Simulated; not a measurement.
# Hf2Sb4Ba2, PBE: a self-consistent calculation at fixed positions

Program: an electronic-structure code (development build), plane waves with its own PAW datasets. The cell is a known structure type with other elements put in, at an estimated volume. It was generated, and needn't be a real material.

## Input

Lengths are in Å, energies in eV and positions fractional. Keys for the starting density, mixing and convergence are left out.

```yaml
crystal:
  lattice:
    - [0.0, 4.560529, 0.0]
    - [4.560529, 0.0, 0.0]
    - [2.280264, 2.280264, -12.252017]
  atoms:
    - { symbol: Hf, position: [0.75, 0.25, 0.5] }
    - { symbol: Hf, position: [0.25, 0.75, 0.5] }
    - { symbol: Sb, position: [0.5, 0.0, 0.0] }
    - { symbol: Sb, position: [0.0, 0.5, 0.0] }
    - { symbol: Sb, position: [0.3179, 0.3179, 0.3642] }
    - { symbol: Sb, position: [0.6821, 0.6821, 0.6358] }
    - { symbol: Ba, position: [0.1123, 0.1123, 0.7754] }
    - { symbol: Ba, position: [0.8877, 0.8877, 0.2246] }
kpoints:
  mp_grid: { grid: [4, 4, 2], shift: [0.5, 0.5, 0.0] }
magnetization:
  spin_polarized: false
scf:
  occupations: { method: fermi_dirac }
  lower_state_search: "off"
hamiltonian:
  pseudopotentials: { kind: paw }
  xc: pbe
basis:
  ecutwfc: 420
```

## Result

- Free energy: -69284.5294 eV per cell, -8660.5662 eV per atom (its zero depends on the PAW datasets)
- Energy extrapolated to zero smearing: -69284.4310 eV per cell
- Valence electrons: 132
- k-points at the start of the run: 12
- Spin: not polarised

Electrons near each atom are the smooth valence density's integral over a sphere (radii in Å: Hf 1.40, Sb 1.40, Ba 1.40). The spheres may overlap, only waves up to 11 Å⁻¹ are summed, and the values aren't ionic charges.

| Atom | Electrons |
|---|---|
| Hf 1 | 24.04 |
| Hf 2 | 24.04 |
| Sb 3 | 13.03 |
| Sb 4 | 13.03 |
| Sb 5 | 13.39 |
| Sb 6 | 13.39 |
| Ba 7 | 7.37 |
| Ba 8 | 7.37 |

Long-wave Fourier components of the smooth valence density, as its integral over the cell times exp(-iG·r), in electrons:

| h k l | d, Å | Re | Im |
|---|---|---|---|
| 0 0 1 | 12.252 | -37.6 | 0.00 |
| 0 0 2 | 6.126 | 54.9 | 0.00 |
| 0 1 0 | 4.484 | -0.69 | 0.00 |
| 0 1 1 | 4.484 | -0.69 | 0.00 |
| 1 0 0 | 4.484 | -0.69 | 0.00 |
| 1 0 1 | 4.484 | -0.69 | 0.00 |
| 0 0 3 | 4.084 | -5.73 | 0.00 |
| 0 1 2 | 3.982 | 15.4 | 0.00 |
| 0 1 -1 | 3.982 | 15.4 | 0.00 |
| 1 0 2 | 3.982 | 15.4 | 0.00 |
| 1 0 -1 | 3.982 | 15.4 | 0.00 |
| 0 1 -2 | 3.339 | -23.9 | 0.00 |
| 1 0 -2 | 3.339 | -23.9 | 0.00 |
| 0 1 3 | 3.339 | -23.9 | 0.00 |

This state isn't known to be the ground state.
